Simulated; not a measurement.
# CaAl2Cr2, HSE06: a self-consistent calculation at fixed positions

Program: an electronic-structure code (development build), plane waves with its own PAW datasets. The cell is a known structure type with other elements put in, then strained and with its atoms displaced. It was generated, and needn't be a real material.

## Input

Lengths are in Å, energies in eV and positions fractional. Keys for the starting density, mixing and convergence are left out.

```yaml
crystal:
  lattice:
    - [1.975278, 3.442146, 0.074353]
    - [-2.054863, 3.488094, 0.057107]
    - [0.028331, 0.12469, 6.533474]
  atoms:
    - { symbol: Ca, position: [0.945296, 0.028245, 0.036724] }
    - { symbol: Al, position: [0.308539, 0.392867, 0.622404] }
    - { symbol: Al, position: [0.638965, 0.61993, 0.354104] }
    - { symbol: Cr, position: [0.363304, 0.287369, 0.24507] }
    - { symbol: Cr, position: [0.646296, 0.64003, 0.728295] }
kpoints:
  mp_grid: { grid: [3, 3, 2], shift: [0, 0, 0] }
magnetization:
  spin_polarized: false
scf:
  occupations: { method: fermi_dirac }
hamiltonian:
  pseudopotentials: { kind: paw }
  xc: hse06
basis:
  ecutwfc: 420
```

## Result

The hybrid ran on the mesh above. Its free energy and density were then corrected to a 5×5×3 mesh, by adding the change that a PBE run showed between the two meshes.

- Free energy: -9637.1707 eV per cell, -1927.4341 eV per atom (its zero depends on the PAW datasets)
- Valence electrons: 44
- k-points at the start of the run: 10
- Spin: not polarised

Electrons near each atom are the smooth valence density's integral over a sphere (radii in Å: Ca 1.40, Al 1.40, Cr 1.40). The spheres may overlap, only waves up to 11 Å⁻¹ are summed, and the values aren't ionic charges.

| Atom | Electrons |
|---|---|
| Ca 1 | 8.72 |
| Al 2 | 2.55 |
| Al 3 | 2.58 |
| Cr 4 | 13.61 |
| Cr 5 | 13.43 |

Long-wave Fourier components of the smooth valence density, as its integral over the cell times exp(-iG·r), in electrons:

| h k l | d, Å | Re | Im |
|---|---|---|---|
| 0 0 1 | 6.530 | 4.05 | -2.34 |
| 0 1 0 | 3.518 | -4.20 | -3.16 |
| 1 1 0 | 3.462 | -2.27 | -0.66 |
| 1 0 0 | 3.448 | -7.92 | 2.29 |
| 0 0 2 | 3.265 | -14.3 | -6.00 |
| 0 1 1 | 3.112 | -9.33 | -7.42 |
| 1 1 1 | 3.109 | 22.1 | 4.50 |
| 1 0 1 | 3.084 | -7.35 | 0.25 |
| 0 1 -1 | 3.083 | 23.1 | 2.88 |
| 1 0 -1 | 3.016 | 19.5 | 1.17 |
| 1 1 -1 | 3.012 | -10.5 | 0.32 |
| 1 1 2 | 2.422 | 9.00 | 0.40 |
| 0 1 2 | 2.407 | 11.6 | 0.64 |
| 1 0 2 | 2.403 | 15.7 | 1.07 |

This state isn't known to be the ground state.
